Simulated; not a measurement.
# Sr4Cr2N6, PBE +U: a self-consistent calculation at fixed positions

Program: an electronic-structure code (development build), plane waves with its own PAW datasets. The cell matches entry 7012865 of the Crystallography Open Database, at 1.014 times its volume per atom.

## Input

Lengths are in Å, energies in eV and positions fractional. Keys for the starting density, mixing and convergence are left out.

```yaml
crystal:
  lattice:
    - [5.74578889, 0.0, 0.0]
    - [2.58144007, 5.39658825, 0.0]
    - [2.50411011, 1.00560098, 6.12273226]
  symmetry: { detect: false, time_reversal: true }
  atoms:
    - { symbol: Sr, position: [0.34312, 0.05436, 0.80488] }
    - { symbol: Sr, position: [0.65688, 0.94564, 0.19512] }
    - { symbol: Sr, position: [0.08398, 0.68416, 0.67076] }
    - { symbol: Sr, position: [0.91602, 0.31584, 0.32924] }
    - { symbol: Cr, position: [0.35986, 0.55818, 0.18368], spin: 3.0 }
    - { symbol: Cr, position: [0.64014, 0.44182, 0.81632], spin: 3.0 }
    - { symbol: "N", position: [0.129, 0.8568, 0.2391] }
    - { symbol: "N", position: [0.871, 0.1432, 0.7609] }
    - { symbol: "N", position: [0.309, 0.4133, 0.9924] }
    - { symbol: "N", position: [0.691, 0.5867, 0.0076] }
    - { symbol: "N", position: [0.3997, 0.3369, 0.4122] }
    - { symbol: "N", position: [0.6003, 0.6631, 0.5878] }
kpoints:
  mp_grid: { grid: [4, 4, 3], shift: [0.0, 0.0, 0.0] }
magnetization:
  spin_polarized: true
scf:
  occupations: { method: tetrahedron }
  lower_state_search: standard
hamiltonian:
  pseudopotentials: { kind: paw }
  xc: pbe
  hubbard:
    projectors: all-electron-ortho-atomic
    sites: [{ species: Cr, l: d, u_eff: 5.77 }]
basis:
  ecutwfc: 420
```

## Result

- Free energy: -23234.1240 eV per cell, -1936.1770 eV per atom (its zero depends on the PAW datasets)
- Valence electrons: 98
- k-points at the start of the run: 26
- Spin: collinear
- Total spin moment of the cell: about 0.0 μB

Electrons near each atom are the smooth valence density's integral over a sphere (radii in Å: Sr 1.40, Cr 1.40, N 1.02). The spheres may overlap, only waves up to 11 Å⁻¹ are summed, and the values aren't ionic charges. The spin moments are the program's own, from other spheres that don't overlap.

| Atom | Electrons | Spin moment, μB |
|---|---|---|
| Sr 1 | 8.10 | 0.00 |
| Sr 2 | 8.10 | 0.00 |
| Sr 3 | 8.13 | 0.00 |
| Sr 4 | 8.13 | 0.00 |
| Cr 5 | 15.24 | 0.86 |
| Cr 6 | 15.24 | -0.86 |
| N 7 | 4.86 | -0.11 |
| N 8 | 4.86 | 0.11 |
| N 9 | 4.91 | 0.00 |
| N 10 | 4.91 | 0.00 |
| N 11 | 4.89 | -0.14 |
| N 12 | 4.89 | 0.14 |

Long-wave Fourier components of the smooth valence density, as its integral over the cell times exp(-iG·r), in electrons:

| h k l | d, Å | Re | Im |
|---|---|---|---|
| 0 0 1 | 6.123 | 9.83 | 0.00 |
| 0 1 0 | 5.325 | -21.3 | 0.00 |
| 1 0 0 | 4.967 | -14.8 | 0.00 |
| 1 1 1 | 4.643 | 14.4 | 0.00 |
| 1 0 1 | 4.545 | -18.8 | 0.00 |
| 1 1 0 | 4.544 | 17.1 | 0.00 |
| 0 1 1 | 4.385 | -0.93 | 0.00 |
| 0 1 -1 | 3.730 | -8.95 | 0.00 |
| 1 0 -1 | 3.410 | -0.08 | 0.00 |
| 1 1 2 | 3.200 | -2.64 | 0.00 |
| 1 -1 0 | 3.114 | 7.24 | 0.00 |
| 1 1 -1 | 3.103 | -6.40 | 0.00 |
| 0 0 2 | 3.061 | -21.8 | 0.00 |
| 1 0 2 | 3.020 | -8.34 | 0.00 |

This state isn't known to be the ground state.
